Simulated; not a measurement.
# Pb2Fe2O6, r2SCAN: a self-consistent calculation at fixed positions

Program: an electronic-structure code (development build), plane waves with its own PAW datasets. The cell is a known structure type with other elements put in, at an estimated volume. It was generated, and needn't be a real material.

## Input

Lengths are in Å, energies in eV and positions fractional. Keys for the starting density, mixing and convergence are left out.

```yaml
crystal:
  lattice:
    - [3.80526682, 0.0, 0.0]
    - [0.0, 3.80526682, 0.0]
    - [0.0, 0.0, 9.3046126]
  atoms:
    - { symbol: Pb, position: [0.0, 0.0, 0.0] }
    - { symbol: Pb, position: [0.0, 0.0, 0.5] }
    - { symbol: Fe, position: [0.5, 0.5, 0.28385] }
    - { symbol: Fe, position: [0.5, 0.5, 0.78385] }
    - { symbol: O, position: [0.5, 0.5, 0.10435] }
    - { symbol: O, position: [0.5, 0.5, 0.60435] }
    - { symbol: O, position: [0.5, 0.0, 0.34595] }
    - { symbol: O, position: [0.5, 0.0, 0.84595] }
    - { symbol: O, position: [0.0, 0.5, 0.34595] }
    - { symbol: O, position: [0.0, 0.5, 0.84595] }
kpoints:
  mp_grid: { grid: [5, 5, 2], shift: [0.5, 0.5, 0.5] }
magnetization:
  spin_polarized: true
scf:
  occupations: { method: gaussian, width: 0.1006 }
hamiltonian:
  pseudopotentials: { kind: paw }
  xc: r2scan
basis:
  ecutwfc: 500
```

## Result

- Free energy: -36222.0631 eV per cell, -3622.2063 eV per atom (its zero depends on the PAW datasets)
- Energy extrapolated to zero smearing: -36222.0566 eV per cell
- Valence electrons: 96
- k-points at the start of the run: 6
- Spin: collinear
- Total spin moment of the cell: about 8.0 μB

Electrons near each atom are the smooth valence density's integral over a sphere (radii in Å: Pb 1.40, Fe 1.40, O 0.95). The spheres may overlap, only waves up to 11 Å⁻¹ are summed, and the values aren't ionic charges. The spin moments are the program's own, from other spheres that don't overlap.

| Atom | Electrons | Spin moment, μB |
|---|---|---|
| Pb 1 | 11.89 | 0.01 |
| Pb 2 | 11.89 | 0.01 |
| Fe 3 | 16.50 | 2.95 |
| Fe 4 | 16.50 | 2.95 |
| O 5 | 5.67 | 0.28 |
| O 6 | 5.67 | 0.28 |
| O 7 | 5.68 | 0.07 |
| O 8 | 5.68 | 0.07 |
| O 9 | 5.68 | 0.07 |
| O 10 | 5.68 | 0.07 |

Long-wave Fourier components of the smooth valence density, as the integral over the cell of the density times exp(-iG·r), in electrons:

| h k l | d, Å | Re | Im |
|---|---|---|---|
| 0 0 2 | 4.652 | -8.72 | 20.6 |
| 0 1 0 | 3.805 | -16.7 | 0.00 |
| 1 0 0 | 3.805 | -16.7 | 0.00 |
| 0 1 2 | 2.946 | 32.6 | -0.60 |
| 0 1 -2 | 2.946 | 32.6 | 0.60 |
| 1 0 2 | 2.946 | 32.6 | -0.60 |
| 1 0 -2 | 2.946 | 32.6 | 0.60 |
| 1 1 0 | 2.691 | 25.8 | 0.00 |
| 1 -1 0 | 2.691 | 25.8 | 0.00 |
| 1 1 2 | 2.329 | 0.76 | -12.9 |
| 1 1 -2 | 2.329 | 0.76 | 12.9 |
| 1 -1 2 | 2.329 | 0.76 | -12.9 |
| 1 -1 -2 | 2.329 | 0.76 | 12.9 |
| 0 0 4 | 2.326 | 6.32 | -27.7 |

This state isn't known to be the ground state.
